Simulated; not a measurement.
# S6P2Zn2, r2SCAN: a self-consistent calculation at fixed positions

Program: an electronic-structure code (development build), plane waves with its own PAW datasets. The cell is a known structure type with other elements put in, at an estimated volume. It was generated, and needn't be a real material.

## Input

Lengths are in Å, energies in eV and positions fractional. Keys for the starting density, mixing and convergence are left out.

```yaml
crystal:
  lattice:
    - [0.0, 6.475559, 0.0]
    - [3.726359, -3.23778, 4.237019]
    - [3.726359, 3.23778, -4.237019]
  atoms:
    - { symbol: S, position: [0.5, 0.3051, 0.3051] }
    - { symbol: S, position: [0.5, 0.6949, 0.6949] }
    - { symbol: P, position: [0.3372, 0.3372, 0.6628] }
    - { symbol: P, position: [0.6628, 0.6628, 0.3372] }
    - { symbol: Zn, position: [0.0, 0.7351, 0.7351] }
    - { symbol: Zn, position: [0.0, 0.2649, 0.2649] }
    - { symbol: S, position: [0.4647, 0.222, 0.778] }
    - { symbol: S, position: [0.9793, 0.222, 0.778] }
    - { symbol: S, position: [0.5353, 0.778, 0.222] }
    - { symbol: S, position: [0.0207, 0.778, 0.222] }
kpoints:
  mp_grid: { grid: [4, 3, 3], shift: [0.0, 0.0, 0.0] }
magnetization:
  spin_polarized: false
scf:
  occupations: { method: fermi_dirac }
  lower_state_search: "off"
hamiltonian:
  pseudopotentials: { kind: paw }
  xc: r2scan
basis:
  ecutwfc: 500
```

## Result

- Free energy: -13602.5895 eV per cell, -1360.2589 eV per atom (its zero depends on the PAW datasets)
- Energy extrapolated to zero smearing: -13602.5338 eV per cell
- Valence electrons: 70
- k-points at the start of the run: 14
- Spin: not polarised

Electrons near each atom are the smooth valence density's integral over a sphere (radii in Å: S 1.32, P 1.39, Zn 1.40). The spheres may overlap, only waves up to 11 Å⁻¹ are summed, and the values aren't ionic charges.

| Atom | Electrons |
|---|---|
| S 1 | 5.79 |
| S 2 | 5.79 |
| P 3 | 6.52 |
| P 4 | 6.52 |
| Zn 5 | 10.66 |
| Zn 6 | 10.66 |
| S 7 | 5.64 |
| S 8 | 5.64 |
| S 9 | 5.64 |
| S 10 | 5.64 |

Long-wave Fourier components of the smooth valence density, as its integral over the cell times exp(-iG·r), in electrons:

| h k l | d, Å | Re | Im |
|---|---|---|---|
| 0 0 1 | 5.596 | -5.62 | 0.00 |
| 0 1 0 | 5.596 | -5.62 | 0.00 |
| 1 0 0 | 5.145 | 8.36 | 0.00 |
| 1 -1 1 | 5.145 | 8.35 | 0.00 |
| 1 0 1 | 4.888 | 8.45 | 0.00 |
| 1 -1 0 | 4.888 | 8.45 | 0.00 |
| 0 1 -1 | 4.237 | 9.71 | 0.00 |
| 0 1 1 | 3.726 | -4.48 | 0.00 |
| 2 -1 1 | 3.238 | 14.9 | 0.00 |
| 1 -1 2 | 3.202 | -1.96 | 0.00 |
| 1 0 -1 | 3.202 | -1.96 | 0.00 |
| 1 1 0 | 3.202 | -1.96 | 0.00 |
| 1 -2 1 | 3.202 | -1.96 | 0.00 |
| 1 0 2 | 3.018 | -14.1 | 0.00 |

This state isn't known to be the ground state.
